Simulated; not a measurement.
# Sn2LaAu2, a composed functional: a self-consistent calculation at fixed positions

Program: an electronic-structure code (development build), plane waves with its own PAW datasets. The cell is a known structure type with other elements put in, then strained and with its atoms displaced. It was generated, and needn't be a real material.

## Input

Lengths are in Å, energies in eV and positions fractional. Keys for the starting density, mixing and convergence are left out.

```yaml
crystal:
  lattice:
    - [-0.002795, 4.553963, 0.012188]
    - [4.561877, -0.002795, 0.01652]
    - [2.260673, 2.261664, -5.162706]
  atoms:
    - { symbol: Sn, position: [0.37123, 0.382647, 0.246252] }
    - { symbol: Sn, position: [0.620148, 0.624856, 0.753452] }
    - { symbol: La, position: [0.007225, 0.996232, 0.001992] }
    - { symbol: Au, position: [0.767056, 0.253141, 0.487269] }
    - { symbol: Au, position: [0.252977, 0.755381, 0.499938] }
kpoints:
  mp_grid: { grid: [4, 4, 4], shift: [0.5, 0.0, 0.0] }
magnetization:
  spin_polarized: false
scf:
  occupations: { method: cold, width: 0.0317 }
  lower_state_search: "off"
hamiltonian:
  pseudopotentials: { kind: paw }
  xc: { exchange: { slater: 0.66, rpbe: 0.34 }, correlation: pbe }
basis:
  ecutwfc: 420
```

## Result

- Free energy: -43697.5002 eV per cell, -8739.5000 eV per atom (its zero depends on the PAW datasets)
- Energy extrapolated to zero smearing: -43697.5002 eV per cell
- Valence electrons: 77
- k-points at the start of the run: 32
- Spin: not polarised

Electrons near each atom are the smooth valence density's integral over a sphere (radii in Å: Sn 1.40, La 1.40, Au 1.40). The spheres may overlap, only waves up to 11 Å⁻¹ are summed, and the values aren't ionic charges.

| Atom | Electrons |
|---|---|
| Sn 1 | 12.68 |
| Sn 2 | 12.63 |
| La 3 | 8.17 |
| Au 4 | 18.08 |
| Au 5 | 18.07 |

Long-wave Fourier components of the smooth valence density, as its integral over the cell times exp(-iG·r), in electrons:

| h k l | d, Å | Re | Im |
|---|---|---|---|
| 0 0 1 | 5.177 | -23.9 | -1.38 |
| 0 1 0 | 4.186 | -8.47 | 0.50 |
| 1 0 0 | 4.177 | -7.09 | -0.76 |
| 0 1 1 | 4.163 | -9.66 | 0.38 |
| 1 0 1 | 4.160 | -8.73 | -0.78 |
| 1 -1 0 | 3.225 | -3.16 | 1.47 |
| 1 1 1 | 3.221 | -3.14 | 1.16 |
| 0 1 -1 | 2.762 | 14.2 | -0.17 |
| 1 0 -1 | 2.758 | 11.9 | 0.35 |
| 1 1 0 | 2.746 | 25.1 | -2.00 |
| 1 0 2 | 2.744 | 12.7 | 0.04 |
| 0 1 2 | 2.743 | 15.5 | -0.13 |
| 1 -1 1 | 2.739 | 25.3 | -0.16 |
| 1 -1 -1 | 2.736 | 24.5 | -1.82 |

This state isn't known to be the ground state.
